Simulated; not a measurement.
# Au4Mg2, a composed functional: a self-consistent calculation at fixed positions

Program: an electronic-structure code (development build), plane waves with its own PAW datasets. The cell is a known structure type with other elements put in, then strained and with its atoms displaced. It was generated, and needn't be a real material.

## Input

Lengths are in Å, energies in eV and positions fractional. Keys for the starting density, mixing and convergence are left out.

```yaml
crystal:
  lattice:
    - [0.03925, 3.88343, 3.874642]
    - [3.911886, 0.03249, 3.881401]
    - [3.861221, 3.839525, 0.083155]
  atoms:
    - { symbol: Au, position: [0.65902, 0.633405, 0.600406] }
    - { symbol: Au, position: [0.213415, 0.632803, 0.557951] }
    - { symbol: Au, position: [0.674501, 0.630342, 0.086661] }
    - { symbol: Au, position: [0.656434, 0.047223, 0.678189] }
    - { symbol: Mg, position: [0.018844, 0.983112, 0.014709] }
    - { symbol: Mg, position: [0.249572, 0.246146, 0.322468] }
kpoints:
  mp_grid: { grid: [4, 4, 4], shift: [0.5, 0.5, 0.0] }
magnetization:
  spin_polarized: false
scf:
  occupations: { method: gaussian, width: 0.1327 }
  lower_state_search: "off"
hamiltonian:
  pseudopotentials: { kind: paw }
  xc: { exchange: r2scan, correlation: pbe }
basis:
  ecutwfc: 500
```

## Result

- Free energy: -56499.0689 eV per cell, -9416.5115 eV per atom (its zero depends on the PAW datasets)
- Energy extrapolated to zero smearing: -56499.0608 eV per cell
- Valence electrons: 96
- k-points at the start of the run: 32
- Spin: not polarised

Electrons near each atom are the smooth valence density's integral over a sphere (radii in Å: Au 1.40, Mg 1.40). The spheres may overlap, only waves up to 11 Å⁻¹ are summed, and the values aren't ionic charges.

| Atom | Electrons |
|---|---|
| Au 1 | 18.07 |
| Au 2 | 18.07 |
| Au 3 | 18.34 |
| Au 4 | 18.31 |
| Mg 5 | 8.75 |
| Mg 6 | 8.76 |

Long-wave Fourier components of the smooth valence density, as its integral over the cell times exp(-iG·r), in electrons:

| h k l | d, Å | Re | Im |
|---|---|---|---|
| 1 1 1 | 4.505 | -12.0 | -12.4 |
| 0 1 0 | 4.454 | -7.79 | 21.7 |
| 1 0 0 | 4.444 | -11.9 | 14.8 |
| 0 0 1 | 4.376 | -15.3 | 11.8 |
| 0 1 1 | 3.866 | 2.24 | 3.96 |
| 1 0 1 | 3.845 | -4.47 | 3.59 |
| 1 1 0 | 3.835 | -4.48 | -2.05 |
| 1 2 1 | 2.755 | 13.7 | -9.47 |
| 2 1 1 | 2.743 | 14.8 | -0.46 |
| 1 -1 0 | 2.731 | 16.4 | 5.65 |
| 1 1 2 | 2.722 | 9.81 | -9.86 |
| 1 0 -1 | 2.691 | 18.0 | 14.8 |
| 0 1 -1 | 2.688 | 14.8 | -7.41 |
| 1 2 2 | 2.346 | 14.3 | -17.3 |

This state isn't known to be the ground state.
